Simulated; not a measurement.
# Ni2Cu4O2Se8, PBE: a self-consistent calculation at fixed positions

Program: an electronic-structure code (development build), plane waves with its own PAW datasets. The cell is a known structure type with other elements put in, then strained and with its atoms displaced. It was generated, and needn't be a real material.

## Input

Lengths are in Å, energies in eV and positions fractional. Keys for the starting density, mixing and convergence are left out.

```yaml
crystal:
  lattice:
    - [7.7476, -0.113469, 0.006132]
    - [-0.096976, 6.495384, -0.015144]
    - [0.005017, -0.014497, 6.329815]
  atoms:
    - { symbol: Ni, position: [0.985789, 0.318269, 0.014629] }
    - { symbol: Ni, position: [0.502473, 0.672262, 0.495187] }
    - { symbol: Cu, position: [0.250375, 0.169458, 0.49568] }
    - { symbol: Cu, position: [0.256488, 0.826878, 0.984948] }
    - { symbol: Cu, position: [0.745821, 0.177145, 0.495319] }
    - { symbol: Cu, position: [0.750276, 0.818861, 0.001117] }
    - { symbol: O, position: [0.985123, 0.643767, 0.509195] }
    - { symbol: O, position: [0.499642, 0.342468, 0.011099] }
    - { symbol: Se, position: [0.226665, 0.143506, 0.128532] }
    - { symbol: Se, position: [0.277217, 0.826583, 0.607498] }
    - { symbol: Se, position: [0.766436, 0.173256, 0.117476] }
    - { symbol: Se, position: [0.720764, 0.832065, 0.633406] }
    - { symbol: Se, position: [0.006412, 0.298321, 0.659019] }
    - { symbol: Se, position: [0.512727, 0.688253, 0.168744] }
    - { symbol: Se, position: [0.003892, 0.641427, 0.119115] }
    - { symbol: Se, position: [0.507564, 0.373146, 0.613214] }
kpoints:
  mp_grid: { grid: [3, 3, 3], shift: [0.0, 0.5, 0.5] }
magnetization:
  spin_polarized: false
scf:
  occupations: { method: fermi_dirac }
  lower_state_search: "off"
hamiltonian:
  pseudopotentials: { kind: paw }
  xc: pbe
basis:
  ecutwfc: 420
```

## Result

- Free energy: -83060.6115 eV per cell, -5191.2882 eV per atom (its zero depends on the PAW datasets)
- Energy extrapolated to zero smearing: -83060.4318 eV per cell
- Valence electrons: 252
- k-points at the start of the run: 14
- Spin: not polarised

Electrons near each atom are the smooth valence density's integral over a sphere (radii in Å: Ni 1.38, Cu 1.40, O 0.95, Se 1.40). The spheres may overlap, only waves up to 11 Å⁻¹ are summed, and the values aren't ionic charges.

| Atom | Electrons |
|---|---|
| Ni 1 | 18.34 |
| Ni 2 | 18.74 |
| Cu 3 | 18.71 |
| Cu 4 | 18.68 |
| Cu 5 | 18.62 |
| Cu 6 | 18.75 |
| O 7 | 5.27 |
| O 8 | 5.28 |
| Se 9 | 15.02 |
| Se 10 | 15.08 |
| Se 11 | 15.22 |
| Se 12 | 15.09 |
| Se 13 | 15.00 |
| Se 14 | 15.23 |
| Se 15 | 14.99 |
| Se 16 | 15.11 |

Long-wave Fourier components of the smooth valence density, as its integral over the cell times exp(-iG·r), in electrons:

| h k l | d, Å | Re | Im |
|---|---|---|---|
| 1 0 0 | 7.745 | -2.81 | 3.29 |
| 0 1 0 | 6.493 | 11.2 | 1.37 |
| 0 0 1 | 6.330 | -1.52 | -2.79 |
| 1 -1 0 | 5.050 | 0.05 | 27.8 |
| 1 1 0 | 4.905 | 3.08 | -36.9 |
| 1 0 1 | 4.905 | 33.5 | 2.14 |
| 1 0 -1 | 4.898 | 32.6 | 3.95 |
| 0 1 -1 | 4.543 | 2.51 | 17.2 |
| 0 1 1 | 4.522 | 1.77 | 17.9 |
| 1 -1 1 | 3.956 | -15.6 | -0.93 |
| 1 -1 -1 | 3.939 | -11.6 | -2.53 |
| 1 1 -1 | 3.882 | -10.2 | -0.85 |
| 2 0 0 | 3.873 | -22.2 | -2.33 |
| 1 1 1 | 3.872 | -14.0 | 1.88 |

This state isn't known to be the ground state.
